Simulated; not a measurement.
# Ca4As4Ag4, r2SCAN: a self-consistent calculation at fixed positions

Program: an electronic-structure code (development build), plane waves with its own PAW datasets. The cell is a known structure type with other elements put in, at an estimated volume, with no exact symmetry. It was generated, and needn't be a real material.

## Input

Lengths are in Å, energies in eV and positions fractional. Keys for the starting density, mixing and convergence are left out.

```yaml
crystal:
  lattice:
    - [7.44571168, -0.25338814, 0.0288569]
    - [-0.15088875, 4.41853973, 0.09316898]
    - [0.03142108, 0.17036355, 8.35945624]
  atoms:
    - { symbol: Ca, position: [0.025282, 0.202075, 0.698907] }
    - { symbol: Ca, position: [0.502194, 0.844995, 0.158132] }
    - { symbol: Ca, position: [0.522255, 0.232708, 0.783613] }
    - { symbol: Ca, position: [0.020566, 0.758792, 0.329851] }
    - { symbol: As, position: [0.252973, 0.314557, 0.394806] }
    - { symbol: As, position: [0.265693, 0.770489, 0.901266] }
    - { symbol: As, position: [0.756076, 0.229675, 0.148293] }
    - { symbol: As, position: [0.749768, 0.769211, 0.592067] }
    - { symbol: Ag, position: [0.118217, 0.211416, 0.09681] }
    - { symbol: Ag, position: [0.384562, 0.769433, 0.543392] }
    - { symbol: Ag, position: [0.680052, 0.286142, 0.393304] }
    - { symbol: Ag, position: [0.811792, 0.759809, 0.931942] }
kpoints:
  mp_grid: { grid: [3, 4, 2], shift: [0.0, 0.5, 0.5] }
magnetization:
  spin_polarized: false
scf:
  occupations: { method: fermi_dirac }
  lower_state_search: "off"
hamiltonian:
  pseudopotentials: { kind: paw }
  xc: r2scan
basis:
  ecutwfc: 500
```

## Result

- Free energy: -57168.0307 eV per cell, -4764.0026 eV per atom (its zero depends on the PAW datasets)
- Energy extrapolated to zero smearing: -57168.0296 eV per cell
- Valence electrons: 176
- k-points at the start of the run: 12
- Spin: not polarised

Electrons near each atom are the smooth valence density's integral over a sphere (radii in Å: Ca 1.40, As 1.40, Ag 1.40). The spheres may overlap, only waves up to 11 Å⁻¹ are summed, and the values aren't ionic charges.

| Atom | Electrons |
|---|---|
| Ca 1 | 8.38 |
| Ca 2 | 8.60 |
| Ca 3 | 8.40 |
| Ca 4 | 8.50 |
| As 5 | 14.17 |
| As 6 | 14.06 |
| As 7 | 14.55 |
| As 8 | 14.11 |
| Ag 9 | 18.05 |
| Ag 10 | 18.09 |
| Ag 11 | 18.34 |
| Ag 12 | 17.99 |

Long-wave Fourier components of the smooth valence density, as the integral over the cell of the density times exp(-iG·r), in electrons:

| h k l | d, Å | Re | Im |
|---|---|---|---|
| 0 0 1 | 8.354 | -3.69 | -11.3 |
| 1 0 0 | 7.433 | -2.25 | 7.47 |
| 1 0 1 | 5.580 | 22.2 | -3.56 |
| 1 0 -1 | 5.526 | 18.7 | 6.26 |
| 0 1 0 | 4.408 | 10.4 | 0.86 |
| 0 0 2 | 4.177 | 21.4 | 2.83 |
| 0 1 1 | 3.968 | -22.7 | 3.94 |
| 1 -1 0 | 3.910 | -0.07 | 10.0 |
| 0 1 -1 | 3.833 | 43.5 | -2.73 |
| 2 0 0 | 3.716 | -36.8 | -3.24 |
| 1 1 0 | 3.683 | 1.66 | -9.56 |
| 1 0 2 | 3.657 | 2.46 | -7.53 |
| 1 0 -2 | 3.626 | -10.3 | -1.75 |
| 1 -1 -1 | 3.586 | 2.95 | -10.2 |

This state isn't known to be the ground state.
